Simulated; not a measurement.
# Rh4Sr2Sn, r2SCAN: a self-consistent calculation at fixed positions

Program: an electronic-structure code (development build), plane waves with its own PAW datasets. The cell is a known structure type with other elements put in, then strained and with its atoms displaced. It was generated, and needn't be a real material.

## Input

Lengths are in Å, energies in eV and positions fractional. Keys for the starting density, mixing and convergence are left out.

```yaml
crystal:
  lattice:
    - [0.023104, 4.47532, 0.017111]
    - [4.390154, 0.023104, 0.028558]
    - [2.16231, 2.222658, -6.936505]
  atoms:
    - { symbol: Rh, position: [0.097342, 0.115217, 0.705288] }
    - { symbol: Rh, position: [0.80123, 0.840903, 0.320791] }
    - { symbol: Sr, position: [0.437961, 0.382011, 0.291227] }
    - { symbol: Sr, position: [0.629568, 0.713073, 0.689656] }
    - { symbol: Rh, position: [0.997814, 0.519602, 0.974376] }
    - { symbol: Rh, position: [0.497197, 0.026134, 0.972127] }
    - { symbol: Sn, position: [0.985033, 0.992293, 0.018391] }
kpoints:
  mp_grid: { grid: [4, 4, 3], shift: [0.5, 0.5, 0.5] }
magnetization:
  spin_polarized: false
scf:
  occupations: { method: methfessel_paxton, width: 0.1815 }
  lower_state_search: "off"
hamiltonian:
  pseudopotentials: { kind: paw }
  xc: r2scan
basis:
  ecutwfc: 500
```

## Result

- Free energy: -38802.8187 eV per cell, -5543.2598 eV per atom (its zero depends on the PAW datasets)
- Energy extrapolated to zero smearing: -38802.8155 eV per cell
- Valence electrons: 102
- k-points at the start of the run: 24
- Spin: not polarised

Electrons near each atom are the smooth valence density's integral over a sphere (radii in Å: Rh 1.40, Sr 1.40, Sn 1.40). The spheres may overlap, only waves up to 11 Å⁻¹ are summed, and the values aren't ionic charges.

| Atom | Electrons |
|---|---|
| Rh 1 | 16.61 |
| Rh 2 | 16.76 |
| Sr 3 | 8.22 |
| Sr 4 | 8.32 |
| Rh 5 | 16.87 |
| Rh 6 | 16.78 |
| Sn 7 | 14.37 |

Long-wave Fourier components of the smooth valence density, as its integral over the cell times exp(-iG·r), in electrons:

| h k l | d, Å | Re | Im |
|---|---|---|---|
| 0 0 1 | 6.959 | 26.8 | 4.36 |
| 1 0 0 | 4.270 | 15.2 | 8.28 |
| 1 0 1 | 4.251 | 20.9 | 3.45 |
| 0 1 0 | 4.202 | 21.3 | 4.34 |
| 0 1 1 | 4.171 | 14.8 | 1.62 |
| 0 0 2 | 3.479 | 4.95 | 7.78 |
| 1 0 -1 | 3.233 | -4.13 | -8.85 |
| 0 1 -1 | 3.209 | -3.51 | -7.30 |
| 1 0 2 | 3.209 | -3.46 | -5.90 |
| 0 1 2 | 3.168 | -5.09 | -2.69 |
| 1 1 1 | 3.150 | 15.3 | 3.35 |
| 1 -1 0 | 3.118 | 17.0 | 1.60 |
| 1 1 0 | 2.885 | -17.5 | 2.05 |
| 1 1 2 | 2.854 | -26.3 | -6.10 |

This state isn't known to be the ground state.
